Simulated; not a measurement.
# Pd5Co, a composed functional: a self-consistent calculation at fixed positions

Program: an electronic-structure code (development build), plane waves with its own PAW datasets. The cell is a known structure type with other elements put in, then strained and with its atoms displaced. It was generated, and needn't be a real material.

## Input

Lengths are in Å, energies in eV and positions fractional. Keys for the starting density, mixing and convergence are left out.

```yaml
crystal:
  lattice:
    - [2.443837, 4.255638, 0.029852]
    - [-2.462647, 4.266498, 0.013581]
    - [0.013614, 0.020982, 4.11382]
  atoms:
    - { symbol: Pd, position: [0.326338, 0.372785, 0.97475] }
    - { symbol: Pd, position: [0.690693, 0.654961, 0.990392] }
    - { symbol: Pd, position: [0.468914, 0.493381, 0.519454] }
    - { symbol: Pd, position: [0.487331, 0.016244, 0.512314] }
    - { symbol: Pd, position: [0.988563, 0.526122, 0.503063] }
    - { symbol: Co, position: [0.004978, 0.008702, 0.993789] }
kpoints:
  mp_grid: { grid: [4, 4, 5], shift: [0.0, 0.0, 0.0] }
magnetization:
  spin_polarized: false
scf:
  occupations: { method: cold, width: 0.0431 }
  lower_state_search: "off"
hamiltonian:
  pseudopotentials: { kind: paw }
  xc: { exchange: pbe, correlation: lyp }
basis:
  ecutwfc: 420
```

## Result

- Free energy: -39968.2526 eV per cell, -6661.3754 eV per atom (its zero depends on the PAW datasets)
- Energy extrapolated to zero smearing: -39968.2527 eV per cell
- Valence electrons: 107
- k-points at the start of the run: 42
- Spin: not polarised

Electrons near each atom are the smooth valence density's integral over a sphere (radii in Å: Pd 1.40, Co 1.39). The spheres may overlap, only waves up to 11 Å⁻¹ are summed, and the values aren't ionic charges.

| Atom | Electrons |
|---|---|
| Pd 1 | 17.97 |
| Pd 2 | 17.70 |
| Pd 3 | 18.18 |
| Pd 4 | 17.86 |
| Pd 5 | 18.06 |
| Co 6 | 16.13 |

Long-wave Fourier components of the smooth valence density, as its integral over the cell times exp(-iG·r), in electrons:

| h k l | d, Å | Re | Im |
|---|---|---|---|
| 1 1 0 | 4.261 | -12.8 | 5.53 |
| 0 1 0 | 4.260 | -17.8 | 1.08 |
| 1 0 0 | 4.244 | -11.4 | -2.69 |
| 0 0 1 | 4.114 | 0.13 | 6.72 |
| 1 1 1 | 2.975 | 12.7 | -4.02 |
| 1 0 1 | 2.970 | 15.5 | -0.11 |
| 0 1 -1 | 2.960 | 8.51 | 2.37 |
| 0 1 1 | 2.958 | 10.2 | -1.45 |
| 1 1 -1 | 2.944 | 15.6 | -3.53 |
| 1 0 -1 | 2.938 | 12.8 | 5.16 |
| 1 2 0 | 2.463 | 19.9 | -9.76 |
| 2 1 0 | 2.454 | 21.2 | -8.36 |
| 1 -1 0 | 2.453 | 20.4 | -1.65 |
| 2 2 0 | 2.130 | 23.8 | 2.88 |

This state isn't known to be the ground state.
